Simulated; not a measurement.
# BiBa2Sb2, a composed functional: a self-consistent calculation at fixed positions

Program: an electronic-structure code (development build), plane waves with its own PAW datasets. The cell is strained, with displaced atoms. It was generated, and needn't be a real material.

## Input

Lengths are in Å, energies in eV and positions fractional. Keys for the starting density, mixing and convergence are left out.

```yaml
crystal:
  lattice:
    - [-2.484698, 3.96017, 5.022534]
    - [4.895979, -0.015814, -0.023335]
    - [2.459383, 3.922821, -5.005812]
  atoms:
    - { symbol: Bi, position: [0.001364, 0.993459, 0.006348] }
    - { symbol: Ba, position: [0.719889, 0.207092, 0.281344] }
    - { symbol: Ba, position: [0.277119, 0.777567, 0.718853] }
    - { symbol: Sb, position: [0.68686, 0.496464, 0.699081] }
    - { symbol: Sb, position: [0.295668, 0.507352, 0.292801] }
kpoints:
  mp_grid: { grid: [2, 3, 2], shift: [0, 0, 0] }
magnetization:
  spin_polarized: false
scf:
  occupations: { method: gaussian, width: 0.0109 }
hamiltonian:
  pseudopotentials: { kind: paw }
  xc: { preset: r2scan0, exx: 0.076 }
basis:
  ecutwfc: 500
```

## Result

The hybrid ran on the mesh above. Its free energy and density were then corrected to a 3×4×3 mesh, by adding the change that an r2SCAN run showed between the two meshes.

- Free energy: -37342.4441 eV per cell, -7468.4888 eV per atom (its zero depends on the PAW datasets)
- Valence electrons: 65
- k-points at the start of the run: 8
- Spin: not polarised

Electrons near each atom are the smooth valence density's integral over a sphere (radii in Å: Bi 1.40, Ba 1.40, Sb 1.40). The spheres may overlap, only waves up to 11 Å⁻¹ are summed, and the values aren't ionic charges.

| Atom | Electrons |
|---|---|
| Bi 1 | 12.78 |
| Ba 2 | 7.34 |
| Ba 3 | 7.33 |
| Sb 4 | 13.08 |
| Sb 5 | 13.08 |

Long-wave Fourier components of the smooth valence density, as its integral over the cell times exp(-iG·r), in electrons:

| h k l | d, Å | Re | Im |
|---|---|---|---|
| 1 0 0 | 6.205 | 1.29 | -0.59 |
| 0 0 1 | 6.179 | 2.22 | -0.68 |
| 1 0 -1 | 5.002 | 23.9 | 0.96 |
| 1 -1 -1 | 4.414 | -10.4 | -1.13 |
| 0 1 0 | 4.381 | -9.59 | 0.84 |
| 1 -1 0 | 4.171 | 6.60 | 0.36 |
| 0 1 1 | 4.147 | 7.10 | -0.41 |
| 1 0 1 | 3.941 | 2.78 | -1.83 |
| 2 -1 -1 | 3.220 | 22.2 | 0.28 |
| 1 -1 -2 | 3.202 | 20.7 | 0.07 |
| 0 1 -1 | 3.187 | 20.0 | 0.81 |
| 1 1 0 | 3.183 | 22.1 | 0.96 |
| 2 0 0 | 3.102 | -12.8 | -1.83 |
| 0 0 2 | 3.090 | -13.7 | -1.42 |

This state isn't known to be the ground state.
